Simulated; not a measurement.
# Sb2Rb2Mn2, HSE06: a self-consistent calculation at fixed positions

Program: an electronic-structure code (development build), plane waves with its own PAW datasets. The cell matches entry 1538916 of the Crystallography Open Database, at 1.017 times its volume per atom.

## Input

Lengths are in Å, energies in eV and positions fractional. Keys for the starting density, mixing and convergence are left out.

```yaml
crystal:
  lattice:
    - [4.759185, 0.0, 0.0]
    - [0.0, 4.759185, 0.0]
    - [0.0, 0.0, 8.511409]
  atoms:
    - { symbol: Sb, position: [0.0, 0.5, 0.178], spin: 0.0 }
    - { symbol: Sb, position: [0.5, 0.0, 0.822], spin: 0.0 }
    - { symbol: Rb, position: [0.0, 0.5, 0.646], spin: 0.0 }
    - { symbol: Rb, position: [0.5, 0.0, 0.354], spin: 0.0 }
    - { symbol: Mn, position: [0.0, 0.0, 0.0], spin: 4.5 }
    - { symbol: Mn, position: [0.5, 0.5, 0.0], spin: -4.5 }
kpoints:
  mp_grid: { grid: [4, 4, 2], shift: [0, 0, 0] }
magnetization:
  spin_polarized: true
scf:
  occupations: { method: fermi_dirac }
hamiltonian:
  pseudopotentials: { kind: paw }
  xc: hse06
basis:
  ecutwfc: 420
```

## Result

- Free energy: -27316.4509 eV per cell, -4552.7418 eV per atom (its zero depends on the PAW datasets)
- Energy extrapolated to zero smearing: -27316.4509 eV per cell
- Valence electrons: 78
- k-points at the start of the run: 12
- Spin: collinear
- Total spin moment of the cell: about 0.0 μB

Electrons near each atom are the smooth valence density's integral over a sphere (radii in Å: Sb 1.40, Rb 1.40, Mn 1.40). The spheres may overlap, only waves up to 11 Å⁻¹ are summed, and the values aren't ionic charges. The spin moments are the program's own, from other spheres that don't overlap.

| Atom | Electrons | Spin moment, μB |
|---|---|---|
| Sb 1 | 13.26 | 0.00 |
| Sb 2 | 13.26 | 0.00 |
| Rb 3 | 7.48 | 0.00 |
| Rb 4 | 7.48 | 0.00 |
| Mn 5 | 13.88 | 4.46 |
| Mn 6 | 13.88 | -4.46 |

Long-wave Fourier components of the smooth valence density, as its integral over the cell times exp(-iG·r), in electrons:

| h k l | d, Å | Re | Im |
|---|---|---|---|
| 0 0 1 | 8.511 | 31.0 | 0.00 |
| 0 0 2 | 4.256 | 6.97 | 0.00 |
| 0 1 1 | 4.154 | 0.00 | 11.1 |
| 0 1 -1 | 4.154 | 0.00 | -11.1 |
| 1 0 1 | 4.154 | 0.00 | -11.1 |
| 1 0 -1 | 4.154 | 0.00 | 11.1 |
| 1 1 0 | 3.365 | -7.23 | 0.00 |
| 1 -1 0 | 3.365 | -7.23 | 0.00 |
| 0 1 2 | 3.172 | 0.00 | 23.2 |
| 0 1 -2 | 3.172 | 0.00 | -23.2 |
| 1 0 2 | 3.172 | 0.00 | -23.2 |
| 1 0 -2 | 3.172 | 0.00 | 23.2 |
| 1 1 1 | 3.130 | 18.5 | 0.00 |
| 1 1 -1 | 3.130 | 18.5 | 0.00 |

This state isn't known to be the ground state.
